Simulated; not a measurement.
# MgClC2H6, a composed functional: a self-consistent calculation at fixed positions

Program: an electronic-structure code (development build), plane waves with its own PAW datasets. The system is an isolated atom, molecule or cluster in a periodic box.

## Input

Lengths are in Å, energies in eV and positions fractional. Keys for the starting density, mixing and convergence are left out.

```yaml
crystal:
  lattice:
    - [12.05012, 0.0, 0.0]
    - [0.0, 14.493373, 0.0]
    - [0.0, 0.0, 14.387479]
  atoms:
    - { symbol: Mg, position: [0.577913403, 0.46380497, 0.535602492] }
    - { symbol: Cl, position: [0.473354908, 0.350932401, 0.629982271] }
    - { symbol: C, position: [0.521126656, 0.594767273, 0.569458832] }
    - { symbol: H, position: [0.422086597, 0.596627127, 0.558999716] }
    - { symbol: H, position: [0.535893818, 0.607018132, 0.646484667] }
    - { symbol: H, position: [0.561163619, 0.649067599, 0.526900728] }
    - { symbol: C, position: [0.521666242, 0.44525538, 0.399897209] }
    - { symbol: H, position: [0.437122416, 0.448475573, 0.392523428] }
    - { symbol: H, position: [0.567203004, 0.493643294, 0.353515333] }
    - { symbol: H, position: [0.547761638, 0.375972041, 0.372913002] }
kpoints:
  mp_grid: { grid: [1, 1, 1], shift: [0, 0, 0] }
magnetization:
  spin_polarized: false
scf:
  occupations: { method: fermi_dirac }
hamiltonian:
  pseudopotentials: { kind: paw }
  xc: { preset: r2scan0, exx: 0.159 }
total_charge: 1
basis:
  ecutwfc: 500
```

## Result

- Free energy: -3600.4937 eV per cell, -360.0494 eV per atom (its zero depends on the PAW datasets)
- Valence electrons: 30
- k-points at the start of the run: 1
- Spin: not polarised

Electrons near each atom are the smooth valence density's integral over a sphere (radii in Å: Mg 1.40, Cl 1.28, C 1.06, H 0.66). The spheres may overlap, only waves up to 11 Å⁻¹ are summed, and the values aren't ionic charges.

| Atom | Electrons |
|---|---|
| Mg 1 | 9.03 |
| Cl 2 | 6.04 |
| C 3 | 4.11 |
| H 4 | 0.72 |
| H 5 | 0.79 |
| H 6 | 0.83 |
| C 7 | 4.29 |
| H 8 | 0.94 |
| H 9 | 0.83 |
| H 10 | 0.81 |

Long-wave Fourier components of the smooth valence density, as its integral over the cell times exp(-iG·r), in electrons:

| h k l | d, Å | Re | Im |
|---|---|---|---|
| 0 1 0 | 14.493 | -24.4 | -5.93 |
| 0 0 1 | 14.387 | -24.6 | 5.69 |
| 1 0 0 | 12.050 | -27.6 | 4.50 |
| 0 1 1 | 10.211 | 21.8 | 0.68 |
| 0 1 -1 | 10.211 | 19.1 | 7.24 |
| 1 1 0 | 9.266 | 22.2 | 0.98 |
| 1 -1 0 | 9.266 | 22.5 | -9.97 |
| 1 0 1 | 9.238 | 22.7 | -9.58 |
| 1 0 -1 | 9.238 | 22.4 | 0.91 |
| 1 1 1 | 7.790 | -19.9 | 2.85 |
| 1 1 -1 | 7.790 | -17.6 | -1.61 |
| 1 -1 1 | 7.790 | -17.2 | 11.6 |
| 1 -1 -1 | 7.790 | -19.9 | 4.12 |
| 0 2 0 | 7.247 | 12.1 | 7.78 |

This state isn't known to be the ground state.
